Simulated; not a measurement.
# LaH2, r2SCANh: a self-consistent calculation at fixed positions

Program: an electronic-structure code (development build), plane waves with its own PAW datasets. The cell matches entry 1538924 of the Crystallography Open Database, at 1.021 times its volume per atom.

## Input

Lengths are in Å, energies in eV and positions fractional. Keys for the starting density, mixing and convergence are left out.

```yaml
crystal:
  lattice:
    - [0.0, 2.842502, 2.842502]
    - [2.842502, 0.0, 2.842502]
    - [2.842502, 2.842502, 0.0]
  atoms:
    - { symbol: La, position: [0.0, 0.0, 0.0] }
    - { symbol: H, position: [0.25, 0.25, 0.25] }
    - { symbol: H, position: [0.75, 0.75, 0.75] }
kpoints:
  mp_grid: { grid: [3, 3, 3], shift: [0, 0, 0] }
magnetization:
  spin_polarized: false
scf:
  occupations: { method: fermi_dirac }
hamiltonian:
  pseudopotentials: { kind: paw }
  xc: r2scanh
basis:
  ecutwfc: 500
```

## Result

The hybrid ran on the mesh above. Its free energy and density were then corrected to a 6×6×6 mesh, by adding the change that an r2SCAN run showed between the two meshes.

- Free energy: -6298.7635 eV per cell, -2099.5878 eV per atom (its zero depends on the PAW datasets)
- Valence electrons: 13
- k-points at the start of the run: 4
- Spin: not polarised

Electrons near each atom are the smooth valence density's integral over a sphere (radii in Å: La 1.40, H 0.66). The spheres may overlap, only waves up to 11 Å⁻¹ are summed, and the values aren't ionic charges.

| Atom | Electrons |
|---|---|
| La 1 | 8.11 |
| H 2 | 0.68 |
| H 3 | 0.68 |

Long-wave Fourier components of the smooth valence density, as its integral over the cell times exp(-iG·r), in electrons:

| h k l | d, Å | Re | Im |
|---|---|---|---|
| 0 0 1 | 3.282 | 4.52 | 0.00 |
| 0 1 0 | 3.282 | 4.52 | 0.00 |
| 1 0 0 | 3.282 | 4.52 | 0.00 |
| 1 1 1 | 3.282 | 4.52 | 0.00 |
| 0 1 1 | 2.842 | 2.14 | 0.00 |
| 1 0 1 | 2.842 | 2.14 | 0.00 |
| 1 1 0 | 2.842 | 2.14 | 0.00 |
| 0 1 -1 | 2.010 | 2.47 | 0.00 |
| 1 0 -1 | 2.010 | 2.47 | 0.00 |
| 1 1 2 | 2.010 | 2.47 | 0.00 |
| 1 -1 0 | 2.010 | 2.47 | 0.00 |
| 1 2 1 | 2.010 | 2.47 | 0.00 |
| 2 1 1 | 2.010 | 2.47 | 0.00 |
| 0 1 2 | 1.714 | 0.63 | 0.00 |

This state isn't known to be the ground state.
